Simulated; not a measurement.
# Ag2F8Na4, a composed functional: a self-consistent calculation at fixed positions

Program: an electronic-structure code (development build), plane waves with its own PAW datasets. The cell is a known structure type with other elements put in, at an estimated volume. It was generated, and needn't be a real material.

## Input

Lengths are in Å, energies in eV and positions fractional. Keys for the starting density, mixing and convergence are left out.

```yaml
crystal:
  lattice:
    - [3.391824, 0.0, 0.0]
    - [0.0, 9.728006, 0.0]
    - [-0.253125, 0.0, 5.820919]
  atoms:
    - { symbol: Ag, position: [0.0, 0.0, 0.0] }
    - { symbol: Ag, position: [0.0, 0.5, 0.5] }
    - { symbol: F, position: [0.5671, 0.45, 0.268] }
    - { symbol: F, position: [0.4329, 0.95, 0.232] }
    - { symbol: F, position: [0.4329, 0.55, 0.732] }
    - { symbol: F, position: [0.5671, 0.05, 0.768] }
    - { symbol: Na, position: [0.5137, 0.1825, 0.423] }
    - { symbol: Na, position: [0.4863, 0.6825, 0.077] }
    - { symbol: Na, position: [0.4863, 0.8175, 0.577] }
    - { symbol: Na, position: [0.5137, 0.3175, 0.923] }
    - { symbol: F, position: [0.0073, 0.1881, 0.1283] }
    - { symbol: F, position: [0.9927, 0.6881, 0.3717] }
    - { symbol: F, position: [0.9927, 0.8119, 0.8717] }
    - { symbol: F, position: [0.0073, 0.3119, 0.6283] }
kpoints:
  mp_grid: { grid: [5, 2, 3], shift: [0.5, 0.5, 0.0] }
magnetization:
  spin_polarized: false
scf:
  occupations: { method: fermi_dirac }
  lower_state_search: "off"
hamiltonian:
  pseudopotentials: { kind: paw }
  xc: { exchange: r2scan, correlation: pbe }
total_charge: 2
basis:
  ecutwfc: 500
```

## Result

- Free energy: -27655.4059 eV per cell, -1975.3861 eV per atom (its zero depends on the PAW datasets)
- Energy extrapolated to zero smearing: -27655.4026 eV per cell
- Valence electrons: 128
- k-points at the start of the run: 8
- Spin: not polarised

Electrons near each atom are the smooth valence density's integral over a sphere (radii in Å: Ag 1.40, F 0.96, Na 1.40). The spheres may overlap, only waves up to 11 Å⁻¹ are summed, and the values aren't ionic charges.

| Atom | Electrons |
|---|---|
| Ag 1 | 18.13 |
| Ag 2 | 18.13 |
| F 3 | 6.67 |
| F 4 | 6.67 |
| F 5 | 6.67 |
| F 6 | 6.67 |
| Na 7 | 8.21 |
| Na 8 | 8.21 |
| Na 9 | 8.21 |
| Na 10 | 8.21 |
| F 11 | 6.69 |
| F 12 | 6.69 |
| F 13 | 6.69 |
| F 14 | 6.69 |

Long-wave Fourier components of the smooth valence density, as its integral over the cell times exp(-iG·r), in electrons:

| h k l | d, Å | Re | Im |
|---|---|---|---|
| 0 1 1 | 4.995 | 30.0 | 0.00 |
| 0 1 -1 | 4.995 | 30.0 | 0.00 |
| 0 2 0 | 4.864 | 13.4 | 0.00 |
| 0 2 1 | 3.732 | -8.19 | 0.00 |
| 0 2 -1 | 3.732 | 8.19 | 0.00 |
| 1 0 0 | 3.389 | 0.85 | 0.00 |
| 1 1 0 | 3.200 | 4.07 | 0.00 |
| 1 -1 0 | 3.200 | -4.07 | 0.00 |
| 0 0 2 | 2.910 | 17.3 | 0.00 |
| 1 1 -1 | 2.854 | 45.0 | 0.00 |
| 1 -1 -1 | 2.854 | 45.0 | 0.00 |
| 0 3 1 | 2.833 | 33.8 | 0.00 |
| 0 3 -1 | 2.833 | 33.8 | 0.00 |
| 0 1 2 | 2.788 | 1.53 | 0.00 |

This state isn't known to be the ground state.
